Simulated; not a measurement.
# Tm2Se2, r2SCAN +U: a self-consistent calculation at fixed positions

Program: an electronic-structure code (development build), plane waves with its own PAW datasets. The cell is a known structure type with other elements put in, at an estimated volume. It was generated, and needn't be a real material.

## Input

Lengths are in Å, energies in eV and positions fractional. Keys for the starting density, mixing and convergence are left out.

```yaml
crystal:
  lattice:
    - [5.95946684, 2.97973342, 2.97973342]
    - [2.97973342, 5.95946684, 2.97973342]
    - [2.97973342, 2.97973342, 5.95946684]
  atoms:
    - { symbol: Tm, position: [0.0, 0.0, 0.0], spin: 1.0 }
    - { symbol: Tm, position: [0.5, 0.5, 0.5], spin: 1.0 }
    - { symbol: Se, position: [0.25, 0.25, 0.25] }
    - { symbol: Se, position: [0.75, 0.75, 0.75] }
kpoints:
  mp_grid: { grid: [5, 5, 5], shift: [0.5, 0.5, 0.5] }
magnetization:
  spin_polarized: true
scf:
  occupations: { method: fermi_dirac, width: 0.0263 }
hamiltonian:
  pseudopotentials: { kind: paw }
  xc: r2scan
  hubbard:
    projectors: all-electron-ortho-atomic
    sites: [{ species: Tm, l: f, u_eff: 2.92 }]
basis:
  ecutwfc: 500
```

## Result

- Free energy: -36810.1261 eV per cell, -9202.5315 eV per atom (its zero depends on the PAW datasets)
- Energy extrapolated to zero smearing: -36810.1218 eV per cell
- Valence electrons: 78
- k-points at the start of the run: 19
- Spin: collinear
- Total spin moment of the cell: about 2.2 μB

Electrons near each atom are the smooth valence density's integral over a sphere (radii in Å: Tm 1.40, Se 1.40). The spheres may overlap, only waves up to 11 Å⁻¹ are summed, and the values aren't ionic charges. The spin moments are the program's own, from other spheres that don't overlap.

| Atom | Electrons | Spin moment, μB |
|---|---|---|
| Tm 1 | 20.92 | 1.11 |
| Tm 2 | 20.92 | 1.11 |
| Se 3 | 15.22 | -0.01 |
| Se 4 | 15.22 | -0.01 |

Long-wave Fourier components of the smooth valence density, as its integral over the cell times exp(-iG·r), in electrons:

| h k l | d, Å | Re | Im |
|---|---|---|---|
| 0 1 1 | 3.441 | 10.2 | 0.00 |
| 1 0 1 | 3.441 | 10.2 | 0.00 |
| 1 1 0 | 3.441 | 10.2 | 0.00 |
| 2 2 2 | 3.441 | 10.2 | 0.00 |
| 1 1 2 | 2.980 | 53.4 | 0.00 |
| 1 2 1 | 2.980 | 53.4 | 0.00 |
| 2 1 1 | 2.980 | 53.4 | 0.00 |
| 0 1 -1 | 2.107 | 41.0 | 0.00 |
| 1 0 -1 | 2.107 | 41.0 | 0.00 |
| 1 -1 0 | 2.107 | 41.0 | 0.00 |
| 2 3 3 | 2.107 | 41.0 | 0.00 |
| 3 2 3 | 2.107 | 41.0 | 0.00 |
| 3 3 2 | 2.107 | 41.0 | 0.00 |
| 3 4 3 | 1.797 | 7.27 | 0.00 |

This state isn't known to be the ground state. An open f shell has many self-consistent states, and a run often ends in a higher one.
